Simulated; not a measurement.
# PbF5RbHg, RPBE: a self-consistent calculation at fixed positions

Program: an electronic-structure code (development build), plane waves with its own PAW datasets. The cell is a stack of two films. It was generated, and needn't be a real material.

## Input

Lengths are in Å, energies in eV and positions fractional. Keys for the starting density, mixing and convergence are left out.

```yaml
crystal:
  lattice:
    - [5.171437, -0.035967, 0.096443]
    - [0.02996, -4.583677, -0.063029]
    - [0.138424, 0.108604, 7.449969]
  atoms:
    - { symbol: Pb, position: [0.480833, 0.162512, 0.140527] }
    - { symbol: F, position: [0.707671, 0.667546, 0.092264] }
    - { symbol: F, position: [0.247788, 0.712209, 0.165234] }
    - { symbol: Rb, position: [0.197807, 0.164629, 0.52456] }
    - { symbol: Hg, position: [0.716313, 0.653887, 0.809192] }
    - { symbol: F, position: [0.210419, 0.664003, 0.756809] }
    - { symbol: F, position: [0.712428, 0.672433, 0.495701] }
    - { symbol: F, position: [0.697023, 0.192014, 0.76092] }
kpoints:
  mp_grid: { grid: [4, 4, 3], shift: [0.5, 0.5, 0.5] }
magnetization:
  spin_polarized: false
scf:
  occupations: { method: fermi_dirac, width: 0.0171 }
  lower_state_search: "off"
hamiltonian:
  pseudopotentials: { kind: paw }
  xc: rpbe
basis:
  ecutwfc: 420
```

## Result

- Free energy: -33076.1418 eV per cell, -4134.5177 eV per atom (its zero depends on the PAW datasets)
- Energy extrapolated to zero smearing: -33076.1418 eV per cell
- Valence electrons: 78
- k-points at the start of the run: 24
- Spin: not polarised

Electrons near each atom are the smooth valence density's integral over a sphere (radii in Å: Pb 1.40, F 0.96, Rb 1.40, Hg 1.40). The spheres may overlap, only waves up to 11 Å⁻¹ are summed, and the values aren't ionic charges.

| Atom | Electrons |
|---|---|
| Pb 1 | 11.65 |
| F 2 | 6.67 |
| F 3 | 6.63 |
| Rb 4 | 7.45 |
| Hg 5 | 18.43 |
| F 6 | 6.63 |
| F 7 | 6.61 |
| F 8 | 6.67 |

Long-wave Fourier components of the smooth valence density, as its integral over the cell times exp(-iG·r), in electrons:

| h k l | d, Å | Re | Im |
|---|---|---|---|
| 0 0 1 | 7.444 | 9.77 | 12.7 |
| 1 0 0 | 5.168 | -15.6 | 14.6 |
| 0 1 0 | 4.582 | -9.54 | 16.7 |
| 1 0 1 | 4.322 | -25.1 | 11.2 |
| 1 0 -1 | 4.173 | 6.79 | 0.93 |
| 0 1 -1 | 3.953 | 4.77 | 15.2 |
| 0 1 1 | 3.853 | -11.0 | -2.97 |
| 0 0 2 | 3.722 | -13.9 | -9.68 |
| 1 1 0 | 3.453 | -11.9 | -5.72 |
| 1 -1 0 | 3.405 | 7.97 | -13.6 |
| 1 -1 1 | 3.151 | -8.76 | 0.40 |
| 1 1 1 | 3.137 | 6.03 | 6.29 |
| 1 1 -1 | 3.128 | -4.43 | 4.40 |
| 1 0 2 | 3.075 | -7.82 | 4.03 |

This state isn't known to be the ground state.
